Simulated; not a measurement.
# Cr4Ni2, r2SCAN: a self-consistent calculation at fixed positions

Program: an electronic-structure code (development build), plane waves with its own PAW datasets. The cell is a known structure type with other elements put in, at an estimated volume. It was generated, and needn't be a real material.

## Input

Lengths are in Å, energies in eV and positions fractional. Keys for the starting density, mixing and convergence are left out.

```yaml
crystal:
  lattice:
    - [0.0, 3.32626376, 3.32626376]
    - [3.32626376, 0.0, 3.32626376]
    - [3.32626376, 3.32626376, 0.0]
  atoms:
    - { symbol: Cr, position: [0.625, 0.625, 0.625] }
    - { symbol: Cr, position: [0.125, 0.625, 0.625] }
    - { symbol: Cr, position: [0.625, 0.625, 0.125] }
    - { symbol: Cr, position: [0.625, 0.125, 0.625] }
    - { symbol: Ni, position: [0.0, 0.0, 0.0] }
    - { symbol: Ni, position: [0.25, 0.25, 0.25] }
kpoints:
  mp_grid: { grid: [5, 5, 5], shift: [0.0, 0.0, 0.0] }
magnetization:
  spin_polarized: false
scf:
  occupations: { method: cold, width: 0.051 }
  lower_state_search: "off"
hamiltonian:
  pseudopotentials: { kind: paw }
  xc: r2scan
basis:
  ecutwfc: 500
```

## Result

- Free energy: -25218.2644 eV per cell, -4203.0441 eV per atom (its zero depends on the PAW datasets)
- Energy extrapolated to zero smearing: -25218.2641 eV per cell
- Valence electrons: 92
- k-points at the start of the run: 10
- Spin: not polarised

Electrons near each atom are the smooth valence density's integral over a sphere (radii in Å: Cr 1.40, Ni 1.38). The spheres may overlap, only waves up to 11 Å⁻¹ are summed, and the values aren't ionic charges.

| Atom | Electrons |
|---|---|
| Cr 1 | 14.00 |
| Cr 2 | 14.00 |
| Cr 3 | 14.00 |
| Cr 4 | 14.00 |
| Ni 5 | 17.55 |
| Ni 6 | 17.55 |

Long-wave Fourier components of the smooth valence density, as its integral over the cell times exp(-iG·r), in electrons:

| h k l | d, Å | Re | Im |
|---|---|---|---|
| 0 0 1 | 3.841 | -0.25 | 0.25 |
| 0 1 0 | 3.841 | -0.25 | 0.25 |
| 1 0 0 | 3.841 | -0.25 | 0.25 |
| 1 1 1 | 3.841 | -0.25 | -0.25 |
| 1 2 1 | 2.352 | 23.8 | 0.00 |
| 2 1 1 | 2.352 | 23.8 | 0.00 |
| 0 1 -1 | 2.352 | 23.8 | 0.00 |
| 1 0 -1 | 2.352 | 23.8 | 0.00 |
| 1 1 2 | 2.352 | 23.8 | 0.00 |
| 1 -1 0 | 2.352 | 23.8 | 0.00 |
| 0 1 2 | 2.006 | 19.7 | 19.7 |
| 0 2 1 | 2.006 | 19.7 | 19.7 |
| 1 0 2 | 2.006 | 19.7 | 19.7 |
| 1 1 -1 | 2.006 | 19.7 | -19.7 |

This state isn't known to be the ground state.
